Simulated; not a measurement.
# Ni2Na4N4, PBE +U: a self-consistent calculation at fixed positions

Program: an electronic-structure code (development build), plane waves with its own PAW datasets. The cell is a known structure type with other elements put in, then strained and with its atoms displaced. It was generated, and needn't be a real material.

## Input

Lengths are in Å, energies in eV and positions fractional. Keys for the starting density, mixing and convergence are left out.

```yaml
crystal:
  lattice:
    - [2.701581, -0.014274, -0.012665]
    - [1.376453, -5.013914, 0.011286]
    - [0.037186, 0.028774, -8.276301]
  atoms:
    - { symbol: Ni, position: [0.085396, 0.784819, 0.999116] }
    - { symbol: Ni, position: [0.920263, 0.25826, 0.510414] }
    - { symbol: Na, position: [0.327723, 0.234507, 0.158812] }
    - { symbol: Na, position: [0.617377, 0.756693, 0.660088] }
    - { symbol: Na, position: [0.219288, 0.709797, 0.322283] }
    - { symbol: Na, position: [0.888488, 0.316845, 0.837111] }
    - { symbol: "N", position: [0.566873, 0.026404, 0.42064] }
    - { symbol: "N", position: [0.540769, 0.929759, 0.915708] }
    - { symbol: "N", position: [0.292152, 0.470929, 0.59247] }
    - { symbol: "N", position: [0.71597, 0.539949, 0.083512] }
kpoints:
  mp_grid: { grid: [7, 4, 2], shift: [0.5, 0.5, 0.0] }
magnetization:
  spin_polarized: true
scf:
  occupations: { method: fermi_dirac }
hamiltonian:
  pseudopotentials: { kind: paw }
  xc: pbe
  hubbard:
    projectors: all-electron-ortho-atomic
    sites:
      - { species: Ni, l: d, u_eff: 4.8 }
      - { species: "N", l: p, u_eff: 0.0 }
    v: [{ species: [Ni, "N"], l: [d, p], v: 1.04, r_cut: 1.948 }]
basis:
  ecutwfc: 420
```

## Result

- Free energy: -19152.3572 eV per cell, -1915.2357 eV per atom (its zero depends on the PAW datasets)
- Energy extrapolated to zero smearing: -19152.2892 eV per cell
- Valence electrons: 92
- k-points at the start of the run: 28
- Spin: collinear
- Total spin moment of the cell: about 3.4 μB

Electrons near each atom are the smooth valence density's integral over a sphere (radii in Å: Ni 1.38, Na 1.40, N 1.02). The spheres may overlap, only waves up to 11 Å⁻¹ are summed, and the values aren't ionic charges. The spin moments are the program's own, from other spheres that don't overlap.

| Atom | Electrons | Spin moment, μB |
|---|---|---|
| Ni 1 | 19.37 | 0.50 |
| Ni 2 | 18.70 | 0.54 |
| Na 3 | 8.74 | 0.01 |
| Na 4 | 8.96 | 0.01 |
| Na 5 | 8.66 | 0.00 |
| Na 6 | 8.54 | 0.01 |
| N 7 | 4.72 | 0.46 |
| N 8 | 5.11 | 0.39 |
| N 9 | 4.88 | 0.34 |
| N 10 | 4.76 | 0.39 |

Long-wave Fourier components of the smooth valence density, as its integral over the cell times exp(-iG·r), in electrons:

| h k l | d, Å | Re | Im |
|---|---|---|---|
| 0 0 1 | 8.276 | 0.81 | 1.21 |
| 0 1 0 | 5.006 | -1.76 | 1.59 |
| 0 1 -1 | 4.297 | 2.73 | 20.8 |
| 0 1 1 | 4.270 | 3.54 | 17.6 |
| 0 0 2 | 4.138 | 24.2 | -3.25 |
| 0 1 -2 | 3.201 | 6.97 | -8.63 |
| 0 1 2 | 3.179 | 2.22 | 6.66 |
| 0 0 3 | 2.759 | 0.44 | 4.38 |
| 1 1 0 | 2.615 | 5.98 | -6.47 |
| 1 0 0 | 2.601 | 13.2 | -1.75 |
| 0 2 0 | 2.503 | -35.2 | 8.40 |
| 1 1 1 | 2.499 | 11.9 | 10.6 |
| 1 0 1 | 2.489 | -11.3 | -6.21 |
| 1 1 -1 | 2.488 | -11.5 | 14.7 |

This state isn't known to be the ground state.
